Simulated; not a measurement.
# PbVO3, r2SCAN +U: a self-consistent calculation at fixed positions

Program: an electronic-structure code (development build), plane waves with its own PAW datasets. The cell matches entry 4004041 of the Crystallography Open Database, at 1.009 times its volume per atom.

## Input

Lengths are in Å, energies in eV and positions fractional. Keys for the starting density, mixing and convergence are left out.

```yaml
crystal:
  lattice:
    - [3.81488554, 0.0, 0.0]
    - [0.0, 3.81488554, 0.0]
    - [0.0, 0.0, 4.66406667]
  atoms:
    - { symbol: Pb, position: [0.0, 0.0, 0.0] }
    - { symbol: V, position: [0.5, 0.5, 0.5677] }
    - { symbol: O, position: [0.5, 0.5, 0.2087] }
    - { symbol: O, position: [0.5, 0.0, 0.6919] }
    - { symbol: O, position: [0.0, 0.5, 0.6919] }
kpoints:
  mp_grid: { grid: [5, 5, 4], shift: [0.0, 0.0, 0.0] }
magnetization:
  spin_polarized: false
scf:
  occupations: { method: fermi_dirac, width: 0.0154 }
  lower_state_search: "off"
hamiltonian:
  pseudopotentials: { kind: paw }
  xc: r2scan
  hubbard:
    projectors: all-electron-ortho-atomic
    sites: [{ species: V, l: d, u: 6.95, j: 0.58 }]
basis:
  ecutwfc: 500
```

## Result

- Free energy: -16539.7321 eV per cell, -3307.9464 eV per atom (its zero depends on the PAW datasets)
- Energy extrapolated to zero smearing: -16539.7313 eV per cell
- Valence electrons: 45
- k-points at the start of the run: 18
- Spin: not polarised

Electrons near each atom are the smooth valence density's integral over a sphere (radii in Å: Pb 1.40, V 1.40, O 0.95). The spheres may overlap, only waves up to 11 Å⁻¹ are summed, and the values aren't ionic charges.

| Atom | Electrons |
|---|---|
| Pb 1 | 11.89 |
| V 2 | 13.24 |
| O 3 | 5.74 |
| O 4 | 5.75 |
| O 5 | 5.75 |

Eigenvalues of the Hubbard occupation matrices (for one spin):

- V 2 3d: 0.19 0.19 0.20 0.32 0.65

Long-wave Fourier components of the smooth valence density, as its integral over the cell times exp(-iG·r), in electrons:

| h k l | d, Å | Re | Im |
|---|---|---|---|
| 0 0 1 | 4.664 | -1.56 | 9.06 |
| 0 1 0 | 3.815 | -5.26 | 0.00 |
| 1 0 0 | 3.815 | -5.26 | 0.00 |
| 0 1 1 | 2.953 | 13.6 | 0.98 |
| 0 1 -1 | 2.953 | 13.6 | -0.98 |
| 1 0 1 | 2.953 | 13.6 | 0.98 |
| 1 0 -1 | 2.953 | 13.6 | -0.98 |
| 1 1 0 | 2.697 | 9.88 | 0.00 |
| 1 -1 0 | 2.697 | 9.88 | 0.00 |
| 1 1 1 | 2.335 | 3.03 | -7.79 |
| 1 1 -1 | 2.335 | 3.03 | 7.79 |
| 1 -1 1 | 2.335 | 3.03 | -7.79 |
| 1 -1 -1 | 2.335 | 3.03 | 7.79 |
| 0 0 2 | 2.332 | 1.27 | -11.9 |

This state isn't known to be the ground state.
